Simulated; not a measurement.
# NiF6Pt, r2SCAN with spin-orbit coupling: a self-consistent calculation at fixed positions

Program: an electronic-structure code (development build), plane waves with its own PAW datasets. The cell is strained, with displaced atoms. It was generated, and needn't be a real material.

## Input

Lengths are in Å, energies in eV and positions fractional. Keys for the starting density, mixing and convergence are left out.

```yaml
crystal:
  lattice:
    - [5.073825, 0.000779, -0.032084]
    - [-2.536238, 4.41614, 0.003589]
    - [-2.566364, 1.458487, 4.706626]
  atoms:
    - { symbol: Ni, position: [0.550848, 0.517082, 0.506765], spin: 2, spin_axis: [-0.46193, 0.26252, 0.84717] }
    - { symbol: F, position: [0.21002, 0.113143, 0.733774] }
    - { symbol: F, position: [0.873823, 0.362312, 0.736905] }
    - { symbol: F, position: [0.665781, 0.761835, 0.76961] }
    - { symbol: F, position: [0.736868, 0.89158, 0.24135] }
    - { symbol: F, position: [0.147117, 0.612407, 0.269085] }
    - { symbol: F, position: [0.316707, 0.184069, 0.235156] }
    - { symbol: Pt, position: [0.027636, 0.009921, 0.025455] }
kpoints:
  mp_grid: { grid: [4, 4, 4], shift: [0.0, 0.0, 0.5] }
magnetization:
  noncollinear: true
  spin_orbit: true
scf:
  occupations: { method: fermi_dirac, width: 0.1175 }
hamiltonian:
  pseudopotentials: { kind: paw_fr }
  xc: r2scan
basis:
  ecutwfc: 500
```

## Result

- Free energy: -23206.4341 eV per cell, -2900.8043 eV per atom (its zero depends on the PAW datasets)
- Energy extrapolated to zero smearing: -23206.4278 eV per cell
- Valence electrons: 78
- k-points at the start of the run: 64
- Spin: spinor wavefunctions
- Total spin moment of the cell: about (-0.9, 0.5, 1.7) μB

Electrons near each atom are the smooth valence density's integral over a sphere (radii in Å: Ni 1.38, F 0.96, Pt 1.40). The spheres may overlap, only waves up to 11 Å⁻¹ are summed, and the values aren't ionic charges. The spin moments are the program's own, under a smooth weight round each atom that overlaps its neighbours', so an atom can show some of a neighbour's spin and they needn't add up to the total.

| Atom | Electrons | Spin moment (x, y, z), μB |
|---|---|---|
| Ni 1 | 17.53 | -0.78, 0.45, 1.44 |
| F 2 | 6.70 | -0.02, 0.01, 0.04 |
| F 3 | 6.77 | -0.06, 0.03, 0.11 |
| F 4 | 6.77 | -0.04, 0.02, 0.08 |
| F 5 | 6.74 | -0.06, 0.04, 0.10 |
| F 6 | 6.70 | -0.04, 0.02, 0.07 |
| F 7 | 7.29 | -0.02, 0.01, 0.04 |
| Pt 8 | 18.62 | -0.01, 0.01, 0.04 |

Long-wave Fourier components of the smooth valence density, as its integral over the cell times exp(-iG·r), in electrons:

| h k l | d, Å | Re | Im |
|---|---|---|---|
| 0 0 1 | 4.694 | -1.89 | -1.45 |
| 0 1 0 | 4.221 | 2.00 | 0.59 |
| 1 -1 -1 | 4.209 | -1.15 | 1.18 |
| 1 0 0 | 4.183 | 2.22 | 1.86 |
| 1 0 -1 | 3.755 | 32.6 | -4.84 |
| 0 1 1 | 3.732 | 32.0 | -5.54 |
| 1 -1 0 | 3.717 | 31.8 | -2.13 |
| 0 1 -1 | 2.761 | 19.3 | 2.02 |
| 1 -1 -2 | 2.760 | 19.4 | -0.36 |
| 1 0 1 | 2.731 | 12.9 | -4.90 |
| 1 1 0 | 2.547 | 5.66 | -10.2 |
| 1 -2 -1 | 2.546 | 8.53 | 2.85 |
| 2 -1 -1 | 2.537 | 8.18 | -7.62 |
| 1 0 -2 | 2.387 | -5.07 | 4.73 |

This state isn't known to be the ground state.
